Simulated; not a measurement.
# Rb2N4H6, r2SCAN: a self-consistent calculation at fixed positions

Program: an electronic-structure code (development build), plane waves with its own PAW datasets. The cell is a known structure type with other elements put in, then strained and with its atoms displaced. It was generated, and needn't be a real material.

## Input

Lengths are in Å, energies in eV and positions fractional. Keys for the starting density, mixing and convergence are left out.

```yaml
crystal:
  lattice:
    - [0.137603, 4.410639, -0.063212]
    - [4.443032, 0.137603, -0.030547]
    - [2.344236, 2.385696, -8.055541]
  atoms:
    - { symbol: Rb, position: [0.881627, 0.122809, 0.741033] }
    - { symbol: Rb, position: [0.128728, 0.864806, 0.274087] }
    - { symbol: "N", position: [0.700667, 0.444854, 0.085147] }
    - { symbol: "N", position: [0.488606, 0.707819, 0.573982] }
    - { symbol: "N", position: [0.286517, 0.536868, 0.907714] }
    - { symbol: "N", position: [0.523464, 0.309873, 0.408661] }
    - { symbol: H, position: [0.625734, 0.388125, 0.250688] }
    - { symbol: H, position: [0.356928, 0.641168, 0.755229] }
    - { symbol: H, position: [0.500095, 0.50171, 0.008225] }
    - { symbol: H, position: [0.508922, 0.015895, 0.49365] }
    - { symbol: H, position: [0.007261, 0.500659, 0.00064] }
    - { symbol: H, position: [0.512801, 0.50956, 0.497145] }
kpoints:
  mp_grid: { grid: [4, 4, 3], shift: [0.0, 0.5, 0.0] }
magnetization:
  spin_polarized: false
scf:
  occupations: { method: cold, width: 0.0862 }
  lower_state_search: "off"
hamiltonian:
  pseudopotentials: { kind: paw }
  xc: r2scan
total_charge: -1
basis:
  ecutwfc: 500
```

## Result

- Free energy: -8182.6653 eV per cell, -681.8888 eV per atom (its zero depends on the PAW datasets)
- Energy extrapolated to zero smearing: -8182.6636 eV per cell
- Valence electrons: 45
- k-points at the start of the run: 24
- Spin: not polarised

Electrons near each atom are the smooth valence density's integral over a sphere (radii in Å: Rb 1.40, N 1.02, H 0.66). The spheres may overlap, only waves up to 11 Å⁻¹ are summed, and the values aren't ionic charges.

| Atom | Electrons |
|---|---|
| Rb 1 | 7.48 |
| Rb 2 | 7.48 |
| N 3 | 4.84 |
| N 4 | 4.81 |
| N 5 | 4.86 |
| N 6 | 4.85 |
| H 7 | 0.75 |
| H 8 | 0.73 |
| H 9 | 0.73 |
| H 10 | 0.72 |
| H 11 | 0.76 |
| H 12 | 0.79 |

Long-wave Fourier components of the smooth valence density, as its integral over the cell times exp(-iG·r), in electrons:

| h k l | d, Å | Re | Im |
|---|---|---|---|
| 0 0 1 | 8.006 | -1.76 | -0.29 |
| 0 1 1 | 4.289 | -4.75 | -0.59 |
| 1 0 1 | 4.276 | 3.77 | 0.98 |
| 0 1 0 | 4.262 | -5.25 | 0.08 |
| 1 0 0 | 4.216 | -4.82 | -0.05 |
| 0 0 2 | 4.003 | -1.46 | 1.73 |
| 1 0 2 | 3.443 | -4.43 | 0.90 |
| 0 1 2 | 3.432 | -8.35 | 0.15 |
| 0 1 -1 | 3.391 | -7.17 | -1.52 |
| 1 0 -1 | 3.351 | 6.52 | -0.81 |
| 1 -1 0 | 3.033 | 1.13 | 0.03 |
| 1 1 2 | 3.023 | -17.1 | 0.19 |
| 1 1 0 | 2.963 | 15.8 | 0.14 |
| 1 -1 1 | 2.846 | -16.7 | 0.51 |

This state isn't known to be the ground state.
